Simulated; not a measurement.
# CsHgCl3, PBE: a self-consistent calculation at fixed positions

Program: an electronic-structure code (development build), plane waves with its own PAW datasets. The cell is strained, with displaced atoms. It was generated, and needn't be a real material.

## Input

Lengths are in Å, energies in eV and positions fractional. Keys for the starting density, mixing and convergence are left out.

```yaml
crystal:
  lattice:
    - [5.283309, -0.05839, -0.067851]
    - [-0.05839, 5.503988, 0.02095]
    - [-0.067851, 0.02095, 5.517754]
  atoms:
    - { symbol: Cs, position: [0.992125, 0.992744, 0.004507] }
    - { symbol: Hg, position: [0.491453, 0.49958, 0.499709] }
    - { symbol: Cl, position: [0.932463, 0.498869, 0.462572] }
    - { symbol: Cl, position: [0.507351, 0.056447, 0.526237] }
    - { symbol: Cl, position: [0.450127, 0.479908, 0.000996] }
kpoints:
  mp_grid: { grid: [4, 3, 3], shift: [0.0, 0.0, 0.5] }
magnetization:
  spin_polarized: false
scf:
  occupations: { method: fermi_dirac }
  lower_state_search: "off"
hamiltonian:
  pseudopotentials: { kind: paw }
  xc: pbe
basis:
  ecutwfc: 420
```

## Result

- Free energy: -22728.0616 eV per cell, -4545.6123 eV per atom (its zero depends on the PAW datasets)
- Energy extrapolated to zero smearing: -22728.0591 eV per cell
- Valence electrons: 50
- k-points at the start of the run: 19
- Spin: not polarised

Electrons near each atom are the smooth valence density's integral over a sphere (radii in Å: Cs 1.40, Hg 1.40, Cl 1.28). The spheres may overlap, only waves up to 11 Å⁻¹ are summed, and the values aren't ionic charges.

| Atom | Electrons |
|---|---|
| Cs 1 | 6.68 |
| Hg 2 | 18.50 |
| Cl 3 | 6.25 |
| Cl 4 | 6.21 |
| Cl 5 | 6.17 |

Long-wave Fourier components of the smooth valence density, as its integral over the cell times exp(-iG·r), in electrons:

| h k l | d, Å | Re | Im |
|---|---|---|---|
| 0 0 1 | 5.516 | -16.3 | -0.64 |
| 0 1 0 | 5.503 | -16.9 | -2.55 |
| 1 0 0 | 5.281 | -16.7 | 0.25 |
| 0 1 1 | 3.910 | 15.1 | 3.06 |
| 0 1 -1 | 3.882 | 14.5 | -0.45 |
| 1 0 -1 | 3.863 | 14.7 | -0.70 |
| 1 -1 0 | 3.852 | 15.0 | -1.70 |
| 1 1 0 | 3.770 | 14.6 | 3.05 |
| 1 0 1 | 3.768 | 15.3 | -4.27 |
| 1 -1 -1 | 3.193 | 1.26 | 2.68 |
| 1 1 -1 | 3.131 | 1.02 | 1.18 |
| 1 -1 1 | 3.124 | 0.68 | 2.73 |
| 1 1 1 | 3.094 | -0.26 | 1.32 |
| 0 0 2 | 2.758 | 22.8 | 0.25 |

This state isn't known to be the ground state.
